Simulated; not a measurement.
# PdC4O4, PBE: a self-consistent calculation at fixed positions

Program: an electronic-structure code (development build), plane waves with its own PAW datasets. The system is an isolated atom, molecule or cluster in a periodic box.

## Input

Lengths are in Å, energies in eV and positions fractional. Keys for the starting density, mixing and convergence are left out.

```yaml
crystal:
  lattice:
    - [14.269013, 0.0, 0.0]
    - [0.0, 14.366831, 0.0]
    - [0.0, 0.0, 14.253357]
  atoms:
    - { symbol: Pd, position: [0.499740527, 0.47984923, 0.464530356] }
    - { symbol: C, position: [0.458190261, 0.506233279, 0.58594303] }
    - { symbol: O, position: [0.437142268, 0.511384149, 0.663540876] }
    - { symbol: C, position: [0.4015044, 0.432611233, 0.380106428] }
    - { symbol: O, position: [0.33608998, 0.409724014, 0.336459124] }
    - { symbol: C, position: [0.604287413, 0.389098628, 0.457168085] }
    - { symbol: O, position: [0.66391002, 0.333801673, 0.462881791] }
    - { symbol: C, position: [0.546993283, 0.591455778, 0.404164112] }
    - { symbol: O, position: [0.583606398, 0.666198327, 0.381439694] }
kpoints:
  mp_grid: { grid: [1, 1, 1], shift: [0.0, 0.0, 0.0] }
magnetization:
  spin_polarized: false
scf:
  occupations: { method: gaussian, width: 0.0216 }
  lower_state_search: "off"
hamiltonian:
  pseudopotentials: { kind: paw }
  xc: pbe
basis:
  ecutwfc: 420
```

## Result

- Free energy: -10240.5633 eV per cell, -1137.8404 eV per atom (its zero depends on the PAW datasets)
- Energy extrapolated to zero smearing: -10240.5633 eV per cell
- Valence electrons: 58
- k-points at the start of the run: 1
- Spin: not polarised

Electrons near each atom are the smooth valence density's integral over a sphere (radii in Å: Pd 1.40, C 1.06, O 0.95). The spheres may overlap, only waves up to 11 Å⁻¹ are summed, and the values aren't ionic charges.

| Atom | Electrons |
|---|---|
| Pd 1 | 18.11 |
| C 2 | 4.94 |
| O 3 | 5.97 |
| C 4 | 4.73 |
| O 5 | 5.92 |
| C 6 | 4.73 |
| O 7 | 5.92 |
| C 8 | 4.41 |
| O 9 | 5.80 |

Long-wave Fourier components of the smooth valence density, as its integral over the cell times exp(-iG·r), in electrons:

| h k l | d, Å | Re | Im |
|---|---|---|---|
| 0 1 0 | 14.367 | -47.9 | -6.76 |
| 1 0 0 | 14.269 | -47.9 | 0.90 |
| 0 0 1 | 14.253 | -46.4 | -13.1 |
| 1 1 0 | 10.124 | 39.9 | 5.48 |
| 1 -1 0 | 10.124 | 41.5 | 0.16 |
| 0 1 1 | 10.118 | 36.4 | 14.9 |
| 0 1 -1 | 10.118 | 40.1 | -2.24 |
| 1 0 1 | 10.084 | 39.9 | 4.94 |
| 1 0 -1 | 10.084 | 37.9 | -12.8 |
| 1 1 1 | 8.254 | -34.3 | -4.57 |
| 1 1 -1 | 8.254 | -34.6 | -0.81 |
| 1 -1 1 | 8.254 | -31.9 | -5.97 |
| 1 -1 -1 | 8.254 | -31.7 | 12.6 |
| 0 2 0 | 7.183 | 26.3 | 11.1 |

This state isn't known to be the ground state.
